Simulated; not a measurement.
# Ge6Mn6Nd, r2SCAN: a self-consistent calculation at fixed positions

Program: an electronic-structure code (development build), plane waves with its own PAW datasets. The cell is a known structure type with other elements put in, at an estimated volume. It was generated, and needn't be a real material.

## Input

Lengths are in Å, energies in eV and positions fractional. Keys for the starting density, mixing and convergence are left out.

```yaml
crystal:
  lattice:
    - [5.214639, 0.0, 0.0]
    - [-2.607319, 4.516013, 0.0]
    - [0.0, 0.0, 8.159935]
  atoms:
    - { symbol: Ge, position: [0.0, 0.0, 0.166] }
    - { symbol: Ge, position: [0.0, 0.0, 0.834] }
    - { symbol: Mn, position: [0.5, 0.0, 0.252] }
    - { symbol: Mn, position: [0.5, 0.5, 0.252] }
    - { symbol: Mn, position: [0.0, 0.5, 0.252] }
    - { symbol: Mn, position: [0.0, 0.5, 0.748] }
    - { symbol: Mn, position: [0.5, 0.5, 0.748] }
    - { symbol: Mn, position: [0.5, 0.0, 0.748] }
    - { symbol: Nd, position: [0.0, 0.0, 0.5] }
    - { symbol: Ge, position: [0.3333, 0.6667, 0.0] }
    - { symbol: Ge, position: [0.6666, 0.3333, 0.0] }
    - { symbol: Ge, position: [0.3333, 0.6667, 0.5] }
    - { symbol: Ge, position: [0.6666, 0.3333, 0.5] }
kpoints:
  mp_grid: { grid: [4, 4, 3], shift: [0.0, 0.0, 0.0] }
magnetization:
  spin_polarized: false
scf:
  occupations: { method: fermi_dirac }
  lower_state_search: standard
hamiltonian:
  pseudopotentials: { kind: paw }
  xc: r2scan
basis:
  ecutwfc: 500
```

## Result

- Free energy: -56582.4224 eV per cell, -4352.4940 eV per atom (its zero depends on the PAW datasets)
- Energy extrapolated to zero smearing: -56581.9530 eV per cell
- Valence electrons: 188
- k-points at the start of the run: 26 (the crystal's symmetry wasn't imposed)
- Spin: not polarised

Electrons near each atom are the smooth valence density's integral over a sphere (radii in Å: Ge 1.40, Mn 1.40, Nd 1.40). The spheres may overlap, only waves up to 11 Å⁻¹ are summed, and the values aren't ionic charges.

| Atom | Electrons |
|---|---|
| Ge 1 | 13.01 |
| Ge 2 | 13.01 |
| Mn 3 | 14.78 |
| Mn 4 | 14.78 |
| Mn 5 | 14.78 |
| Mn 6 | 14.78 |
| Mn 7 | 14.78 |
| Mn 8 | 14.78 |
| Nd 9 | 11.71 |
| Ge 10 | 13.06 |
| Ge 11 | 13.06 |
| Ge 12 | 13.30 |
| Ge 13 | 13.30 |

Long-wave Fourier components of the smooth valence density, as its integral over the cell times exp(-iG·r), in electrons:

| h k l | d, Å | Re | Im |
|---|---|---|---|
| 0 0 1 | 8.160 | -0.26 | 0.00 |
| 0 1 0 | 4.516 | -15.5 | 0.00 |
| 1 0 0 | 4.516 | -15.5 | -0.01 |
| 1 -1 0 | 4.516 | -15.5 | -0.01 |
| 0 0 2 | 4.080 | -30.3 | 0.00 |
| 0 1 1 | 3.951 | 2.74 | 0.00 |
| 0 1 -1 | 3.951 | 2.74 | 0.00 |
| 1 0 1 | 3.951 | 2.74 | 0.00 |
| 1 0 -1 | 3.951 | 2.74 | 0.00 |
| 1 -1 1 | 3.951 | 2.74 | 0.00 |
| 1 -1 -1 | 3.951 | 2.74 | 0.00 |
| 0 1 2 | 3.027 | -1.46 | 0.00 |
| 0 1 -2 | 3.027 | -1.46 | 0.00 |
| 1 0 2 | 3.027 | -1.48 | -0.01 |

This state isn't known to be the ground state.
